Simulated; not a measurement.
# Ru2AlNb, r2SCAN: a self-consistent calculation at fixed positions

Program: an electronic-structure code (development build), plane waves with its own PAW datasets. The cell matches entry 1523383 of the Crystallography Open Database, at 0.988 times its volume per atom.

## Input

Lengths are in Å, energies in eV and positions fractional. Keys for the starting density, mixing and convergence are left out.

```yaml
crystal:
  lattice:
    - [0.0, 3.055186, 3.055186]
    - [3.055186, 0.0, 3.055186]
    - [3.055186, 3.055186, 0.0]
  atoms:
    - { symbol: Ru, position: [0.25, 0.25, 0.25] }
    - { symbol: Ru, position: [0.75, 0.75, 0.75] }
    - { symbol: Al, position: [0.0, 0.0, 0.0] }
    - { symbol: Nb, position: [0.5, 0.5, 0.5] }
kpoints:
  mp_grid: { grid: [5, 5, 5], shift: [0.0, 0.0, 0.0] }
magnetization:
  spin_polarized: false
scf:
  occupations: { method: fermi_dirac }
  lower_state_search: "off"
hamiltonian:
  pseudopotentials: { kind: paw }
  xc: r2scan
basis:
  ecutwfc: 500
```

## Result

- Free energy: -16888.4302 eV per cell, -4222.1075 eV per atom (its zero depends on the PAW datasets)
- Energy extrapolated to zero smearing: -16888.4248 eV per cell
- Valence electrons: 48
- k-points at the start of the run: 10
- Spin: not polarised

Electrons near each atom are the smooth valence density's integral over a sphere (radii in Å: Ru 1.40, Al 1.40, Nb 1.40). The spheres may overlap, only waves up to 11 Å⁻¹ are summed, and the values aren't ionic charges.

| Atom | Electrons |
|---|---|
| Ru 1 | 15.47 |
| Ru 2 | 15.47 |
| Al 3 | 2.59 |
| Nb 4 | 11.61 |

Long-wave Fourier components of the smooth valence density, as its integral over the cell times exp(-iG·r), in electrons:

| h k l | d, Å | Re | Im |
|---|---|---|---|
| 0 0 1 | 3.528 | -7.00 | 0.00 |
| 0 1 0 | 3.528 | -7.00 | 0.00 |
| 1 0 0 | 3.528 | -7.00 | 0.00 |
| 1 1 1 | 3.528 | -7.00 | 0.00 |
| 0 1 1 | 3.055 | -12.2 | 0.00 |
| 1 0 1 | 3.055 | -12.2 | 0.00 |
| 1 1 0 | 3.055 | -12.2 | 0.00 |
| 0 1 -1 | 2.160 | 17.1 | 0.00 |
| 1 0 -1 | 2.160 | 17.1 | 0.00 |
| 1 1 2 | 2.160 | 17.1 | 0.00 |
| 1 2 1 | 2.160 | 17.1 | 0.00 |
| 1 -1 0 | 2.160 | 17.1 | 0.00 |
| 2 1 1 | 2.160 | 17.1 | 0.00 |
| 0 1 2 | 1.842 | -3.26 | 0.00 |

This state isn't known to be the ground state.
